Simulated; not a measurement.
# CoFe, PBE: a self-consistent calculation at fixed positions

Program: an electronic-structure code (development build), plane waves with its own PAW datasets. The cell is a known structure type with other elements put in, at an estimated volume. It was generated, and needn't be a real material.

## Input

Lengths are in Å, energies in eV and positions fractional. Keys for the starting density, mixing and convergence are left out.

```yaml
crystal:
  lattice:
    - [2.57882191, 0.0, 0.0]
    - [-1.28941095, 2.23332528, 0.0]
    - [0.0, 0.0, 4.17769149]
  atoms:
    - { symbol: Co, position: [0.333333333, 0.666666667, 0.25], spin: 1.89, spin_axis: [0.0, 0.0, 1.0] }
    - { symbol: Fe, position: [0.666666667, 0.333333333, 0.75], spin: 2.52, spin_axis: [0.96865, 0.0, 0.24842] }
kpoints:
  mp_grid: { grid: [8, 8, 4], shift: [0.0, 0.0, 0.5] }
magnetization:
  noncollinear: true
  spin_orbit: false
scf:
  occupations: { method: methfessel_paxton, width: 0.0403 }
hamiltonian:
  pseudopotentials: { kind: paw }
  xc: pbe
basis:
  ecutwfc: 420
```

## Result

The moments were held by a constraint that the input above leaves out: spin_locking {"lock_directions": true}.

- Free energy: -9606.2619 eV per cell, -4803.1309 eV per atom (its zero depends on the PAW datasets)
- Energy extrapolated to zero smearing: -9606.2619 eV per cell
- Valence electrons: 33
- k-points at the start of the run: 20
- Spin: spinor wavefunctions
- Total spin moment of the cell: about (2.4, 0.0, 2.2) μB

Electrons near each atom are the smooth valence density's integral over a sphere (radii in Å: Co 1.39, Fe 1.40). The spheres may overlap, only waves up to 11 Å⁻¹ are summed, and the values aren't ionic charges. The spin moments are the program's own, under a smooth weight round each atom that overlaps its neighbours', so an atom can show some of a neighbour's spin and they needn't add up to the total.

| Atom | Electrons | Spin moment (x, y, z), μB |
|---|---|---|
| Co 1 | 16.80 | 0.02, 0.00, 1.58 |
| Fe 2 | 15.83 | 2.30, 0.00, 0.60 |

Long-wave Fourier components of the smooth valence density, as its integral over the cell times exp(-iG·r), in electrons:

| h k l | d, Å | Re | Im |
|---|---|---|---|
| 0 0 1 | 4.178 | 0.00 | -1.11 |
| 0 1 0 | 2.233 | -9.82 | 1.01 |
| 1 -1 0 | 2.233 | -9.82 | 1.01 |
| 1 0 0 | 2.233 | -9.82 | -1.01 |
| 0 0 2 | 2.089 | -18.6 | 0.00 |
| 0 1 1 | 1.970 | 15.2 | 0.58 |
| 0 1 -1 | 1.970 | -15.2 | -0.58 |
| 1 0 1 | 1.970 | -15.2 | 0.58 |
| 1 0 -1 | 1.970 | 15.2 | -0.58 |
| 1 -1 1 | 1.970 | 15.2 | 0.58 |
| 1 -1 -1 | 1.970 | -15.2 | -0.58 |
| 0 1 2 | 1.526 | 6.67 | -0.97 |
| 0 1 -2 | 1.526 | 6.67 | -0.97 |
| 1 0 2 | 1.526 | 6.67 | 0.97 |
